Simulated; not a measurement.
# Bi2Ni2, revPBE: a self-consistent calculation at fixed positions

Program: an electronic-structure code (development build), plane waves with its own PAW datasets. The cell is a known structure type with other elements put in, at an estimated volume. It was generated, and needn't be a real material.

## Input

Lengths are in Å, energies in eV and positions fractional. Keys for the starting density, mixing and convergence are left out.

```yaml
crystal:
  lattice:
    - [4.091739, 0.0, 0.0]
    - [-2.045869, 3.543552, 0.0]
    - [0.0, 0.0, 5.504017]
  atoms:
    - { symbol: Bi, position: [0.33333, 0.66667, 0.25] }
    - { symbol: Bi, position: [0.66666, 0.33333, 0.75] }
    - { symbol: Ni, position: [0.0, 0.0, 0.0] }
    - { symbol: Ni, position: [0.0, 0.0, 0.5] }
kpoints:
  mp_grid: { grid: [5, 5, 3], shift: [0.0, 0.0, 0.5] }
magnetization:
  spin_polarized: false
scf:
  occupations: { method: methfessel_paxton, width: 0.2317 }
  lower_state_search: "off"
hamiltonian:
  pseudopotentials: { kind: paw }
  xc: revpbe
basis:
  ecutwfc: 420
```

## Result

- Free energy: -36501.8913 eV per cell, -9125.4728 eV per atom (its zero depends on the PAW datasets)
- Energy extrapolated to zero smearing: -36501.8935 eV per cell
- Valence electrons: 66
- k-points at the start of the run: 10
- Spin: not polarised

Electrons near each atom are the smooth valence density's integral over a sphere (radii in Å: Bi 1.40, Ni 1.38). The spheres may overlap, only waves up to 11 Å⁻¹ are summed, and the values aren't ionic charges.

| Atom | Electrons |
|---|---|
| Bi 1 | 12.87 |
| Bi 2 | 12.87 |
| Ni 3 | 17.59 |
| Ni 4 | 17.59 |

Long-wave Fourier components of the smooth valence density, as its integral over the cell times exp(-iG·r), in electrons:

| h k l | d, Å | Re | Im |
|---|---|---|---|
| 0 1 0 | 3.544 | 20.1 | 0.00 |
| 1 0 0 | 3.544 | 20.1 | 0.00 |
| 1 -1 0 | 3.544 | 20.1 | 0.00 |
| 0 1 1 | 2.979 | 13.5 | 0.00 |
| 0 1 -1 | 2.979 | -13.5 | 0.00 |
| 1 0 1 | 2.979 | -13.5 | 0.00 |
| 1 0 -1 | 2.979 | 13.5 | 0.00 |
| 1 -1 1 | 2.979 | 13.5 | 0.00 |
| 1 -1 -1 | 2.979 | -13.5 | 0.00 |
| 0 0 2 | 2.752 | 11.8 | 0.00 |
| 0 1 2 | 2.174 | 27.4 | 0.00 |
| 0 1 -2 | 2.174 | 27.4 | 0.00 |
| 1 0 2 | 2.174 | 27.4 | 0.00 |
| 1 0 -2 | 2.174 | 27.4 | 0.00 |

This state isn't known to be the ground state.
